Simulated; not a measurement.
# Zn2SrSb2, a composed functional: a self-consistent calculation at fixed positions

Program: an electronic-structure code (development build), plane waves with its own PAW datasets. The cell is strained, with displaced atoms. It was generated, and needn't be a real material.

## Input

Lengths are in Å, energies in eV and positions fractional. Keys for the starting density, mixing and convergence are left out.

```yaml
crystal:
  lattice:
    - [2.209494, 3.835865, 0.150553]
    - [-2.249163, 3.858768, 0.149432]
    - [0.001922, 0.296974, 7.840221]
  atoms:
    - { symbol: Zn, position: [0.349634, 0.342406, 0.648978] }
    - { symbol: Zn, position: [0.698213, 0.683218, 0.370443] }
    - { symbol: Sr, position: [0.992772, 0.954639, 0.991303] }
    - { symbol: Sb, position: [0.346371, 0.324157, 0.267153] }
    - { symbol: Sb, position: [0.688201, 0.654485, 0.726757] }
kpoints:
  mp_grid: { grid: [3, 3, 1], shift: [0, 0, 0] }
magnetization:
  spin_polarized: false
scf:
  occupations: { method: fermi_dirac }
hamiltonian:
  pseudopotentials: { kind: paw }
  xc:
    exchange: pbe
    correlation: pbe
    exx: [{ coeff: 0.235, omega: 1.093 }, { coeff: 0.138 }]
basis:
  ecutwfc: 420
```

## Result

The hybrid ran on the mesh above. Its free energy and density were then corrected to a 5×5×3 mesh, by adding the change that a PBE run showed between the two meshes.

- Free energy: -23162.2351 eV per cell, -4632.4470 eV per atom (its zero depends on the PAW datasets)
- Valence electrons: 64
- k-points at the start of the run: 5
- Spin: not polarised

Electrons near each atom are the smooth valence density's integral over a sphere (radii in Å: Zn 1.40, Sr 1.40, Sb 1.40). The spheres may overlap, only waves up to 11 Å⁻¹ are summed, and the values aren't ionic charges.

| Atom | Electrons |
|---|---|
| Zn 1 | 11.19 |
| Zn 2 | 11.20 |
| Sr 3 | 8.04 |
| Sb 4 | 13.28 |
| Sb 5 | 13.33 |

Long-wave Fourier components of the smooth valence density, as its integral over the cell times exp(-iG·r), in electrons:

| h k l | d, Å | Re | Im |
|---|---|---|---|
| 0 0 1 | 7.823 | -9.28 | 1.22 |
| 0 0 2 | 3.911 | -18.3 | 0.30 |
| 0 1 0 | 3.873 | -14.3 | 1.67 |
| 1 1 0 | 3.839 | -15.7 | 4.79 |
| 1 0 0 | 3.838 | -12.8 | 2.68 |
| 1 1 1 | 3.556 | 18.8 | 3.12 |
| 0 1 1 | 3.524 | 6.89 | -2.08 |
| 1 0 1 | 3.501 | 6.43 | -1.71 |
| 0 1 -1 | 3.420 | 16.6 | 2.20 |
| 1 0 -1 | 3.393 | 16.4 | -1.76 |
| 1 1 -1 | 3.346 | 7.20 | -0.62 |
| 1 1 2 | 2.851 | 22.9 | -3.37 |
| 0 1 2 | 2.805 | 3.37 | 5.44 |
| 1 0 2 | 2.795 | 3.18 | 3.31 |

This state isn't known to be the ground state.
